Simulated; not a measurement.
# YbS2Rb, r2SCAN +U: a self-consistent calculation at fixed positions

Program: an electronic-structure code (development build), plane waves with its own PAW datasets. The cell is a known structure type with other elements put in, then strained and with its atoms displaced. It was generated, and needn't be a real material.

## Input

Lengths are in Å, energies in eV and positions fractional. Keys for the starting density, mixing and convergence are left out.

```yaml
crystal:
  lattice:
    - [1.941954, 3.473045, 0.051177]
    - [-2.001809, 3.507602, 0.050797]
    - [-1.981155, 1.28959, 7.518457]
  atoms:
    - { symbol: Yb, position: [0.511189, 0.025246, 0.435145] }
    - { symbol: S, position: [0.205454, 0.584529, 0.689222] }
    - { symbol: S, position: [0.882204, 0.439965, 0.303984] }
    - { symbol: Rb, position: [0.955844, 0.021692, 0.978436] }
kpoints:
  mp_grid: { grid: [5, 6, 3], shift: [0.0, 0.0, 0.0] }
magnetization:
  spin_polarized: false
scf:
  occupations: { method: fermi_dirac }
hamiltonian:
  pseudopotentials: { kind: paw }
  xc: r2scan
  hubbard:
    projectors: all-electron-ortho-atomic
    sites: [{ species: Yb, l: f, u_eff: 3.45 }]
basis:
  ecutwfc: 500
```

## Result

- Free energy: -18900.5369 eV per cell, -4725.1342 eV per atom (its zero depends on the PAW datasets)
- Energy extrapolated to zero smearing: -18900.4634 eV per cell
- Valence electrons: 45
- k-points at the start of the run: 46
- Spin: not polarised

Electrons near each atom are the smooth valence density's integral over a sphere (radii in Å: Yb 1.40, S 1.32, Rb 1.40). The spheres may overlap, only waves up to 11 Å⁻¹ are summed, and the values aren't ionic charges.

| Atom | Electrons |
|---|---|
| Yb 1 | 22.27 |
| S 2 | 5.23 |
| S 3 | 5.66 |
| Rb 4 | 7.51 |

Eigenvalues of the Hubbard occupation matrices (for one spin):

- Yb 1 4f: 0.85 0.97 0.98 0.99 1.00 1.00 1.00

Long-wave Fourier components of the smooth valence density, as the integral over the cell of the density times exp(-iG·r), in electrons:

| h k l | d, Å | Re | Im |
|---|---|---|---|
| 0 0 1 | 7.499 | -16.6 | -7.78 |
| 0 0 2 | 3.750 | 12.1 | 14.6 |
| 1 1 0 | 3.433 | -13.0 | 4.85 |
| 0 1 1 | 3.426 | -12.8 | -4.25 |
| 1 0 0 | 3.377 | -9.45 | 1.65 |
| 1 1 1 | 3.360 | 16.4 | 6.33 |
| 0 1 0 | 3.293 | 16.1 | -2.96 |
| 1 0 -1 | 3.248 | 14.1 | -5.45 |
| 0 1 2 | 2.965 | 22.1 | 10.3 |
| 1 0 1 | 2.934 | 22.0 | 6.10 |
| 1 1 -1 | 2.927 | 21.7 | -11.4 |
| 1 1 2 | 2.797 | -6.36 | -8.26 |
| 0 1 -1 | 2.724 | -6.36 | 6.99 |
| 1 0 -2 | 2.698 | -5.50 | 11.7 |

This state isn't known to be the ground state.
